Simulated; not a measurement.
# Al2Nd2, a composed functional: a self-consistent calculation at fixed positions

Program: an electronic-structure code (development build), plane waves with its own PAW datasets. The cell matches entry 9008801 of the Crystallography Open Database, at 1.016 times its volume per atom.

## Input

Lengths are in Å, energies in eV and positions fractional. Keys for the starting density, mixing and convergence are left out.

```yaml
crystal:
  lattice:
    - [3.74950151, 0.0, 0.0]
    - [0.0, 7.49900302, 0.0]
    - [0.0, 0.0, 3.74950151]
  atoms:
    - { symbol: Al, position: [0.0, 0.0, 0.0] }
    - { symbol: Al, position: [0.0, 0.5, 0.0] }
    - { symbol: Nd, position: [0.5, 0.25, 0.5], spin: 3.0 }
    - { symbol: Nd, position: [0.5, 0.75, 0.5], spin: -3.0 }
kpoints:
  mp_grid: { grid: [5, 3, 5], shift: [0.0, 0.0, 0.0] }
magnetization:
  spin_polarized: true
scf:
  occupations: { method: tetrahedron }
hamiltonian:
  pseudopotentials: { kind: paw }
  xc:
    exchange: { pbe: { weight: 1.0, kappa: 0.576, mu: 0.1857 } }
    correlation: { pbe: 1.0 }
basis:
  ecutwfc: 420
```

## Result

- Free energy: -15640.1661 eV per cell, -3910.0415 eV per atom (its zero depends on the PAW datasets)
- Valence electrons: 34
- k-points at the start of the run: 12
- Spin: collinear
- Total spin moment of the cell: about 0.0 μB

Electrons near each atom are the smooth valence density's integral over a sphere (radii in Å: Al 1.40, Nd 1.40). The spheres may overlap, only waves up to 11 Å⁻¹ are summed, and the values aren't ionic charges. The spin moments are the program's own, from other spheres that don't overlap.

| Atom | Electrons | Spin moment, μB |
|---|---|---|
| Al 1 | 1.91 | 0.00 |
| Al 2 | 1.91 | 0.00 |
| Nd 3 | 11.56 | 3.35 |
| Nd 4 | 11.56 | -3.35 |

Long-wave Fourier components of the smooth valence density, as its integral over the cell times exp(-iG·r), in electrons:

| h k l | d, Å | Re | Im |
|---|---|---|---|
| 0 0 1 | 3.749 | -14.5 | 0.00 |
| 0 2 0 | 3.749 | -14.5 | 0.00 |
| 1 0 0 | 3.749 | -14.5 | 0.00 |
| 0 2 1 | 2.651 | 11.5 | 0.00 |
| 0 2 -1 | 2.651 | 11.5 | 0.00 |
| 1 0 1 | 2.651 | 11.4 | 0.00 |
| 1 0 -1 | 2.651 | 11.4 | 0.00 |
| 1 2 0 | 2.651 | 11.5 | 0.00 |
| 1 -2 0 | 2.651 | 11.5 | 0.00 |
| 1 2 1 | 2.165 | -8.10 | 0.00 |
| 1 2 -1 | 2.165 | -8.10 | 0.00 |
| 1 -2 1 | 2.165 | -8.10 | 0.00 |
| 1 -2 -1 | 2.165 | -8.10 | 0.00 |
| 0 0 2 | 1.875 | 5.20 | 0.00 |

This state isn't known to be the ground state. An open f shell has many self-consistent states, and a run often ends in a higher one.
